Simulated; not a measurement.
# Zr2Cs4Cl12Br, a composed functional: a self-consistent calculation at fixed positions

Program: an electronic-structure code (development build), plane waves with its own PAW datasets. The cell is a crystal's, with a point defect. It was generated, and needn't be a real material.

## Input

Lengths are in Å, energies in eV and positions fractional. Keys for the starting density, mixing and convergence are left out.

```yaml
crystal:
  lattice:
    - [-10.704121, 5.382214, 5.397252]
    - [5.341655, -0.010972, 5.387413]
    - [5.335029, 5.352496, -0.004345]
  atoms:
    - { symbol: Zr, position: [0.996772, 0.988678, 0.034141] }
    - { symbol: Zr, position: [0.496307, 0.511439, 0.482353] }
    - { symbol: Cs, position: [0.119092, 0.369809, 0.38372] }
    - { symbol: Cs, position: [0.627069, 0.868262, 0.855049] }
    - { symbol: Cs, position: [0.355161, 0.125502, 0.118184] }
    - { symbol: Cs, position: [0.870427, 0.636, 0.595246] }
    - { symbol: Cl, position: [0.3932, 0.651254, 0.580668] }
    - { symbol: Cl, position: [0.881782, 0.129456, 0.075655] }
    - { symbol: Cl, position: [0.123175, 0.907694, 0.33674] }
    - { symbol: Cl, position: [0.618652, 0.381447, 0.86251] }
    - { symbol: Cl, position: [0.124835, 0.905946, 0.883106] }
    - { symbol: Cl, position: [0.630007, 0.389786, 0.392953] }
    - { symbol: Cl, position: [0.390505, 0.608345, 0.127808] }
    - { symbol: Cl, position: [0.877046, 0.119065, 0.633386] }
    - { symbol: Cl, position: [0.10611, 0.319565, 0.907415] }
    - { symbol: Cl, position: [0.620257, 0.838069, 0.383884] }
    - { symbol: Cl, position: [0.383545, 0.148203, 0.623365] }
    - { symbol: Cl, position: [0.885341, 0.655629, 0.106583] }
    - { symbol: Br, position: [0.781746, 0.232146, 0.246815] }
kpoints:
  mp_grid: { grid: [2, 3, 3], shift: [0.0, 0.5, 0.0] }
magnetization:
  spin_polarized: false
scf:
  occupations: { method: fermi_dirac }
  lower_state_search: "off"
hamiltonian:
  pseudopotentials: { kind: paw }
  xc: { exchange: r2scan, correlation: pbe }
total_charge: 1
basis:
  ecutwfc: 500
```

## Result

- Free energy: -46967.6229 eV per cell, -2471.9802 eV per atom (its zero depends on the PAW datasets)
- Energy extrapolated to zero smearing: -46967.5135 eV per cell
- Valence electrons: 150
- k-points at the start of the run: 10
- Spin: not polarised

Electrons near each atom are the smooth valence density's integral over a sphere (radii in Å: Zr 1.40, Cs 1.40, Cl 1.28, Br 1.40). The spheres may overlap, only waves up to 11 Å⁻¹ are summed, and the values aren't ionic charges.

| Atom | Electrons |
|---|---|
| Zr 1 | 10.12 |
| Zr 2 | 9.79 |
| Cs 3 | 6.67 |
| Cs 4 | 6.68 |
| Cs 5 | 6.68 |
| Cs 6 | 6.67 |
| Cl 7 | 6.28 |
| Cl 8 | 6.38 |
| Cl 9 | 6.30 |
| Cl 10 | 6.18 |
| Cl 11 | 6.23 |
| Cl 12 | 6.24 |
| Cl 13 | 6.24 |
| Cl 14 | 6.16 |
| Cl 15 | 6.31 |
| Cl 16 | 6.29 |
| Cl 17 | 6.23 |
| Cl 18 | 6.30 |
| Br 19 | 5.84 |

Long-wave Fourier components of the smooth valence density, as its integral over the cell times exp(-iG·r), in electrons:

| h k l | d, Å | Re | Im |
|---|---|---|---|
| 1 0 0 | 12.413 | 1.84 | 7.34 |
| 0 1 0 | 6.494 | 3.14 | -5.09 |
| 0 0 1 | 6.463 | 0.30 | -8.88 |
| 1 -1 -1 | 6.444 | 1.04 | -3.12 |
| 2 0 0 | 6.206 | 19.0 | 2.38 |
| 1 -1 0 | 6.202 | 24.2 | 1.92 |
| 1 0 -1 | 6.192 | 23.7 | 1.65 |
| 0 1 1 | 6.185 | 21.9 | -1.52 |
| 1 1 0 | 5.391 | 22.2 | -7.39 |
| 1 0 1 | 5.363 | 21.7 | -4.74 |
| 2 -1 -1 | 5.345 | 21.8 | -1.20 |
| 1 1 1 | 4.928 | 1.07 | -6.21 |
| 2 0 -1 | 4.926 | -1.47 | -2.97 |
| 2 -1 0 | 4.923 | -3.10 | -7.01 |

This state isn't known to be the ground state.
